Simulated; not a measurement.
# Ni2Cl4, PBE +U: a self-consistent calculation at fixed positions

Program: an electronic-structure code (development build), plane waves with its own PAW datasets. The cell is a known structure type with other elements put in, at an estimated volume. It was generated, and needn't be a real material.

## Input

Lengths are in Å, energies in eV and positions fractional. Keys for the starting density, mixing and convergence are left out.

```yaml
crystal:
  lattice:
    - [5.68718169, 0.0, 0.0]
    - [0.0, 5.68718169, 0.0]
    - [0.0, 0.0, 3.73847842]
  atoms:
    - { symbol: Ni, position: [0.0, 0.0, 0.0], spin: 2.0 }
    - { symbol: Ni, position: [0.5, 0.5, 0.5], spin: -2.0 }
    - { symbol: Cl, position: [0.304, 0.304, 0.0] }
    - { symbol: Cl, position: [0.696, 0.696, 0.0] }
    - { symbol: Cl, position: [0.804, 0.196, 0.5] }
    - { symbol: Cl, position: [0.196, 0.804, 0.5] }
kpoints:
  mp_grid: { grid: [3, 3, 5], shift: [0.5, 0.5, 0.0] }
magnetization:
  spin_polarized: true
scf:
  occupations: { method: gaussian, width: 0.0228 }
hamiltonian:
  pseudopotentials: { kind: paw }
  xc: pbe
  hubbard:
    projectors: all-electron-ortho-atomic
    sites: [{ species: Ni, l: d, u_eff: 5.98 }]
basis:
  ecutwfc: 420
```

## Result

- Free energy: -15998.4272 eV per cell, -2666.4045 eV per atom (its zero depends on the PAW datasets)
- Energy extrapolated to zero smearing: -15998.4272 eV per cell
- Valence electrons: 64
- k-points at the start of the run: 12
- Spin: collinear
- Total spin moment of the cell: about 0.0 μB

Electrons near each atom are the smooth valence density's integral over a sphere (radii in Å: Ni 1.38, Cl 1.28). The spheres may overlap, only waves up to 11 Å⁻¹ are summed, and the values aren't ionic charges. The spin moments are the program's own, from other spheres that don't overlap.

| Atom | Electrons | Spin moment, μB |
|---|---|---|
| Ni 1 | 17.06 | 1.69 |
| Ni 2 | 17.06 | -1.69 |
| Cl 3 | 6.26 | -0.03 |
| Cl 4 | 6.26 | -0.03 |
| Cl 5 | 6.26 | 0.03 |
| Cl 6 | 6.26 | 0.03 |

Long-wave Fourier components of the smooth valence density, as its integral over the cell times exp(-iG·r), in electrons:

| h k l | d, Å | Re | Im |
|---|---|---|---|
| 1 1 0 | 4.021 | 31.9 | 0.00 |
| 1 -1 0 | 4.021 | 31.9 | 0.00 |
| 0 1 1 | 3.124 | 22.3 | 0.00 |
| 0 1 -1 | 3.124 | 22.3 | 0.00 |
| 1 0 1 | 3.124 | 22.3 | 0.00 |
| 1 0 -1 | 3.124 | 22.3 | 0.00 |
| 0 2 0 | 2.844 | 16.2 | 0.00 |
| 2 0 0 | 2.844 | 16.2 | 0.00 |
| 1 1 1 | 2.738 | -10.8 | 0.00 |
| 1 1 -1 | 2.738 | -10.8 | 0.00 |
| 1 -1 1 | 2.738 | 10.8 | 0.00 |
| 1 -1 -1 | 2.738 | 10.8 | 0.00 |
| 1 2 0 | 2.543 | 6.32 | 0.00 |
| 1 -2 0 | 2.543 | -6.32 | 0.00 |

This state isn't known to be the ground state.
